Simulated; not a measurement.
# In2O6B2, PBE: a self-consistent calculation at fixed positions

Program: an electronic-structure code (development build), plane waves with its own PAW datasets. The cell matches entry 2010257 of the Crystallography Open Database, at 1.045 times its volume per atom.

## Input

Lengths are in Å, energies in eV and positions fractional. Keys for the starting density, mixing and convergence are left out.

```yaml
crystal:
  lattice:
    - [2.446536, 4.23752, 0.0]
    - [-2.446536, 4.23752, 0.0]
    - [-2.446536, 1.412503, 5.222172]
  atoms:
    - { symbol: In, position: [0.0, 0.0, 0.0] }
    - { symbol: In, position: [0.5, 0.0, 0.5] }
    - { symbol: O, position: [0.9638, 0.7862, 0.75] }
    - { symbol: O, position: [0.25, 0.2138, 0.75] }
    - { symbol: O, position: [0.5362, 0.5, 0.75] }
    - { symbol: O, position: [0.0362, 0.2138, 0.25] }
    - { symbol: O, position: [0.75, 0.7862, 0.25] }
    - { symbol: O, position: [0.4638, 0.5, 0.25] }
    - { symbol: B, position: [0.25, 0.5, 0.75] }
    - { symbol: B, position: [0.75, 0.5, 0.25] }
kpoints:
  mp_grid: { grid: [5, 5, 4], shift: [0.0, 0.5, 0.5] }
magnetization:
  spin_polarized: false
scf:
  occupations: { method: fermi_dirac }
  lower_state_search: "off"
hamiltonian:
  pseudopotentials: { kind: paw }
  xc: pbe
basis:
  ecutwfc: 420
```

## Result

- Free energy: -14917.5470 eV per cell, -1491.7547 eV per atom (its zero depends on the PAW datasets)
- Energy extrapolated to zero smearing: -14917.5470 eV per cell
- Valence electrons: 68
- k-points at the start of the run: 30
- Spin: not polarised

Electrons near each atom are the smooth valence density's integral over a sphere (radii in Å: In 1.40, O 0.95, B 1.15). The spheres may overlap, only waves up to 11 Å⁻¹ are summed, and the values aren't ionic charges.

| Atom | Electrons |
|---|---|
| In 1 | 11.51 |
| In 2 | 11.51 |
| O 3 | 5.86 |
| O 4 | 5.86 |
| O 5 | 5.86 |
| O 6 | 5.86 |
| O 7 | 5.86 |
| O 8 | 5.86 |
| B 9 | 5.03 |
| B 10 | 5.03 |

Long-wave Fourier components of the smooth valence density, as its integral over the cell times exp(-iG·r), in electrons:

| h k l | d, Å | Re | Im |
|---|---|---|---|
| 0 1 0 | 3.727 | 8.87 | 0.00 |
| 1 0 -1 | 3.727 | 8.87 | 0.00 |
| 1 1 1 | 3.727 | 8.87 | 0.00 |
| 0 1 2 | 2.876 | 21.4 | 0.00 |
| 1 0 1 | 2.876 | 21.4 | 0.00 |
| 1 1 -1 | 2.876 | 21.4 | 0.00 |
| 0 0 2 | 2.611 | -13.1 | 0.00 |
| 1 2 1 | 2.446 | 3.54 | 0.00 |
| 1 -1 -1 | 2.446 | 3.54 | 0.00 |
| 2 1 0 | 2.446 | 3.54 | 0.00 |
| 1 2 0 | 2.216 | -16.6 | 0.00 |
| 1 2 2 | 2.216 | 16.6 | 0.00 |
| 1 -1 0 | 2.216 | 16.6 | 0.00 |
| 1 -1 -2 | 2.216 | -16.6 | 0.00 |

This state isn't known to be the ground state.
